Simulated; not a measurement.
# Cr4I2, PBE: a self-consistent calculation at fixed positions

Program: an electronic-structure code (development build), plane waves with its own PAW datasets. The cell is a known structure type with other elements put in, then strained and with its atoms displaced. It was generated, and needn't be a real material.

## Input

Lengths are in Å, energies in eV and positions fractional. Keys for the starting density, mixing and convergence are left out.

```yaml
crystal:
  lattice:
    - [4.039299, 0.059088, -0.18782]
    - [0.059088, 4.217976, -0.139225]
    - [-0.331674, -0.24586, 7.406154]
  atoms:
    - { symbol: Cr, position: [0.015549, 0.017808, 0.076702] }
    - { symbol: Cr, position: [0.424884, 0.486904, 0.997243] }
    - { symbol: Cr, position: [0.506281, 0.003645, 0.649005] }
    - { symbol: Cr, position: [0.03472, 0.560364, 0.328752] }
    - { symbol: I, position: [0.438837, 0.064009, 0.274921] }
    - { symbol: I, position: [0.051836, 0.418416, 0.714117] }
kpoints:
  mp_grid: { grid: [5, 4, 3], shift: [0.0, 0.5, 0.0] }
magnetization:
  spin_polarized: false
scf:
  occupations: { method: fermi_dirac }
  lower_state_search: "off"
hamiltonian:
  pseudopotentials: { kind: paw }
  xc: pbe
basis:
  ecutwfc: 420
```

## Result

- Free energy: -28525.8297 eV per cell, -4754.3049 eV per atom (its zero depends on the PAW datasets)
- Energy extrapolated to zero smearing: -28525.5734 eV per cell
- Valence electrons: 90
- k-points at the start of the run: 30
- Spin: not polarised

Electrons near each atom are the smooth valence density's integral over a sphere (radii in Å: Cr 1.40, I 1.40). The spheres may overlap, only waves up to 11 Å⁻¹ are summed, and the values aren't ionic charges.

| Atom | Electrons |
|---|---|
| Cr 1 | 13.61 |
| Cr 2 | 13.16 |
| Cr 3 | 13.03 |
| Cr 4 | 13.07 |
| I 5 | 15.43 |
| I 6 | 15.17 |

Long-wave Fourier components of the smooth valence density, as its integral over the cell times exp(-iG·r), in electrons:

| h k l | d, Å | Re | Im |
|---|---|---|---|
| 0 0 1 | 7.371 | 4.88 | -6.97 |
| 0 1 0 | 4.210 | 1.40 | -9.48 |
| 1 0 0 | 4.026 | 1.22 | -16.8 |
| 0 1 -1 | 3.761 | -6.53 | 7.02 |
| 0 0 2 | 3.686 | -14.1 | -11.2 |
| 1 0 -1 | 3.675 | 4.01 | -2.19 |
| 0 1 1 | 3.559 | 1.94 | -9.83 |
| 1 0 1 | 3.407 | -2.80 | -4.73 |
| 1 1 0 | 2.946 | -19.6 | 7.10 |
| 1 -1 0 | 2.875 | -13.9 | 2.55 |
| 0 1 -2 | 2.866 | 1.95 | 21.8 |
| 1 0 -2 | 2.849 | -6.04 | 1.06 |
| 1 1 -1 | 2.846 | 23.0 | 5.12 |
| 1 -1 -1 | 2.697 | 41.5 | 6.44 |

This state isn't known to be the ground state.
